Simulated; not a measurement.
# TeO2La2, PBE0: a self-consistent calculation at fixed positions

Program: an electronic-structure code (development build), plane waves with its own PAW datasets. The cell matches entry 1522145 of the Crystallography Open Database, at 1.028 times its volume per atom.

## Input

Lengths are in Å, energies in eV and positions fractional. Keys for the starting density, mixing and convergence are left out.

```yaml
crystal:
  lattice:
    - [0.0, 4.161679, 0.0]
    - [4.161679, 0.0, 0.0]
    - [2.08084, 2.08084, -6.609269]
  atoms:
    - { symbol: Te, position: [0.0, 0.0, 0.0] }
    - { symbol: O, position: [0.25, 0.75, 0.5] }
    - { symbol: O, position: [0.75, 0.25, 0.5] }
    - { symbol: La, position: [0.34175, 0.34175, 0.3165] }
    - { symbol: La, position: [0.65825, 0.65825, 0.6835] }
kpoints:
  mp_grid: { grid: [3, 3, 2], shift: [0, 0, 0] }
magnetization:
  spin_polarized: false
scf:
  occupations: { method: gaussian, width: 0.0264 }
hamiltonian:
  pseudopotentials: { kind: paw }
  xc: pbe0
basis:
  ecutwfc: 420
```

## Result

The hybrid ran on the mesh above. Its free energy and density were then corrected to a 5×5×3 mesh, by adding the change that a PBE run showed between the two meshes.

- Free energy: -20635.7020 eV per cell, -4127.1404 eV per atom (its zero depends on the PAW datasets)
- Valence electrons: 50
- k-points at the start of the run: 8
- Spin: not polarised

Electrons near each atom are the smooth valence density's integral over a sphere (radii in Å: Te 1.40, O 0.95, La 1.40). The spheres may overlap, only waves up to 11 Å⁻¹ are summed, and the values aren't ionic charges.

| Atom | Electrons |
|---|---|
| Te 1 | 14.20 |
| O 2 | 5.73 |
| O 3 | 5.73 |
| La 4 | 8.15 |
| La 5 | 8.15 |

Long-wave Fourier components of the smooth valence density, as its integral over the cell times exp(-iG·r), in electrons:

| h k l | d, Å | Re | Im |
|---|---|---|---|
| 0 0 1 | 6.609 | -4.30 | 0.00 |
| 0 1 0 | 3.970 | 5.33 | 0.00 |
| 0 1 1 | 3.970 | 5.33 | 0.00 |
| 1 0 0 | 3.970 | 5.33 | 0.00 |
| 1 0 1 | 3.970 | 5.33 | 0.00 |
| 0 0 2 | 3.305 | 13.7 | 0.00 |
| 0 1 2 | 3.026 | 17.5 | 0.00 |
| 0 1 -1 | 3.026 | 17.5 | 0.00 |
| 1 0 2 | 3.026 | 17.5 | 0.00 |
| 1 0 -1 | 3.026 | 17.5 | 0.00 |
| 1 1 1 | 2.943 | 7.84 | 0.00 |
| 1 -1 0 | 2.943 | 7.84 | 0.00 |
| 1 1 0 | 2.688 | 14.2 | 0.00 |
| 1 1 2 | 2.688 | 14.2 | 0.00 |

This state isn't known to be the ground state.
